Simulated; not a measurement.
# La2S2F2, r2SCAN: a self-consistent calculation at fixed positions

Program: an electronic-structure code (development build), plane waves with its own PAW datasets. The cell is strained, with displaced atoms. It was generated, and needn't be a real material.

## Input

Lengths are in Å, energies in eV and positions fractional. Keys for the starting density, mixing and convergence are left out.

```yaml
crystal:
  lattice:
    - [4.065141, 0.006982, -0.009342]
    - [0.006982, 4.07491, 0.004126]
    - [-0.016181, 0.007147, 7.088308]
  atoms:
    - { symbol: La, position: [0.25993, 0.252858, 0.2053] }
    - { symbol: La, position: [0.742625, 0.750078, 0.771693] }
    - { symbol: S, position: [0.292074, 0.227675, 0.678679] }
    - { symbol: S, position: [0.755242, 0.727031, 0.348989] }
    - { symbol: F, position: [0.77763, 0.266902, 0.00848] }
    - { symbol: F, position: [0.247128, 0.699242, 0.003636] }
kpoints:
  mp_grid: { grid: [5, 5, 3], shift: [0.0, 0.0, 0.0] }
magnetization:
  spin_polarized: false
scf:
  occupations: { method: fermi_dirac }
  lower_state_search: "off"
hamiltonian:
  pseudopotentials: { kind: paw }
  xc: r2scan
basis:
  ecutwfc: 500
```

## Result

- Free energy: -15974.9631 eV per cell, -2662.4938 eV per atom (its zero depends on the PAW datasets)
- Energy extrapolated to zero smearing: -15974.9631 eV per cell
- Valence electrons: 48
- k-points at the start of the run: 38
- Spin: not polarised

Electrons near each atom are the smooth valence density's integral over a sphere (radii in Å: La 1.40, S 1.32, F 0.96). The spheres may overlap, only waves up to 11 Å⁻¹ are summed, and the values aren't ionic charges.

| Atom | Electrons |
|---|---|
| La 1 | 8.09 |
| La 2 | 8.10 |
| S 3 | 5.43 |
| S 4 | 5.39 |
| F 5 | 6.77 |
| F 6 | 6.77 |

Long-wave Fourier components of the smooth valence density, as its integral over the cell times exp(-iG·r), in electrons:

| h k l | d, Å | Re | Im |
|---|---|---|---|
| 0 0 1 | 7.088 | 11.6 | 0.21 |
| 0 1 0 | 4.075 | -2.73 | -0.27 |
| 1 0 0 | 4.065 | -0.40 | 0.07 |
| 0 0 2 | 3.544 | -0.75 | -1.66 |
| 0 1 1 | 3.536 | -6.62 | -0.48 |
| 1 0 -1 | 3.533 | 5.19 | -0.47 |
| 0 1 -1 | 3.530 | 1.71 | -2.54 |
| 1 0 1 | 3.519 | -2.47 | -2.30 |
| 1 1 0 | 2.883 | -2.13 | 0.45 |
| 1 -1 0 | 2.873 | 1.59 | 0.51 |
| 1 0 -2 | 2.678 | 7.58 | -0.35 |
| 0 1 2 | 2.677 | -8.79 | -0.30 |
| 1 1 -1 | 2.672 | 10.7 | 1.06 |
| 0 1 -2 | 2.671 | 4.31 | 0.44 |

This state isn't known to be the ground state.
